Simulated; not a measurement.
# Cs2PbCl6, a composed functional: a self-consistent calculation at fixed positions

Program: an electronic-structure code (development build), plane waves with its own PAW datasets. The cell is strained, with displaced atoms. It was generated, and needn't be a real material.

## Input

Lengths are in Å, energies in eV and positions fractional. Keys for the starting density, mixing and convergence are left out.

```yaml
crystal:
  lattice:
    - [0.075218, 5.379409, 5.251399]
    - [5.222791, 0.118013, 5.208604]
    - [5.260274, 5.374097, 0.080529]
  atoms:
    - { symbol: Cs, position: [0.245062, 0.255251, 0.252073] }
    - { symbol: Cs, position: [0.725115, 0.756012, 0.757493] }
    - { symbol: Pb, position: [0.000433, 0.981765, 0.011795] }
    - { symbol: Cl, position: [0.759687, 0.236898, 0.268378] }
    - { symbol: Cl, position: [0.248387, 0.733867, 0.245225] }
    - { symbol: Cl, position: [0.242416, 0.772854, 0.770677] }
    - { symbol: Cl, position: [0.770067, 0.241079, 0.74323] }
    - { symbol: Cl, position: [0.256092, 0.222813, 0.750171] }
    - { symbol: Cl, position: [0.739974, 0.734335, 0.275516] }
kpoints:
  mp_grid: { grid: [3, 3, 3], shift: [0.5, 0.0, 0.0] }
magnetization:
  spin_polarized: false
scf:
  occupations: { method: methfessel_paxton, width: 0.2182 }
  lower_state_search: "off"
hamiltonian:
  pseudopotentials: { kind: paw }
  xc: { exchange: pbe, correlation: pbe }
basis:
  ecutwfc: 420
```

## Result

- Free energy: -29736.5886 eV per cell, -3304.0654 eV per atom (its zero depends on the PAW datasets)
- Energy extrapolated to zero smearing: -29736.5886 eV per cell
- Valence electrons: 74
- k-points at the start of the run: 14
- Spin: not polarised

Electrons near each atom are the smooth valence density's integral over a sphere (radii in Å: Cs 1.40, Pb 1.40, Cl 1.28). The spheres may overlap, only waves up to 11 Å⁻¹ are summed, and the values aren't ionic charges.

| Atom | Electrons |
|---|---|
| Cs 1 | 6.69 |
| Cs 2 | 6.69 |
| Pb 3 | 11.97 |
| Cl 4 | 6.14 |
| Cl 5 | 6.18 |
| Cl 6 | 6.26 |
| Cl 7 | 6.16 |
| Cl 8 | 6.18 |
| Cl 9 | 6.15 |

Long-wave Fourier components of the smooth valence density, as the integral over the cell of the density times exp(-iG·r), in electrons:

| h k l | d, Å | Re | Im |
|---|---|---|---|
| 1 1 1 | 6.151 | 14.7 | 0.38 |
| 1 0 0 | 6.035 | 11.5 | -0.15 |
| 0 0 1 | 6.026 | 10.7 | -0.79 |
| 0 1 0 | 5.971 | 12.9 | 1.24 |
| 1 0 1 | 5.316 | 9.97 | -3.60 |
| 0 1 1 | 5.203 | 10.2 | 4.82 |
| 1 1 0 | 5.189 | 10.1 | -1.32 |
| 1 1 2 | 3.759 | 8.77 | 1.22 |
| 2 1 1 | 3.757 | 8.28 | -0.84 |
| 1 2 1 | 3.687 | 8.58 | 2.37 |
| 1 -1 0 | 3.679 | 8.22 | -0.01 |
| 0 1 -1 | 3.670 | 8.12 | 0.14 |
| 1 0 -1 | 3.661 | 8.16 | -1.02 |
| 2 1 2 | 3.234 | 7.03 | -0.49 |

This state isn't known to be the ground state.
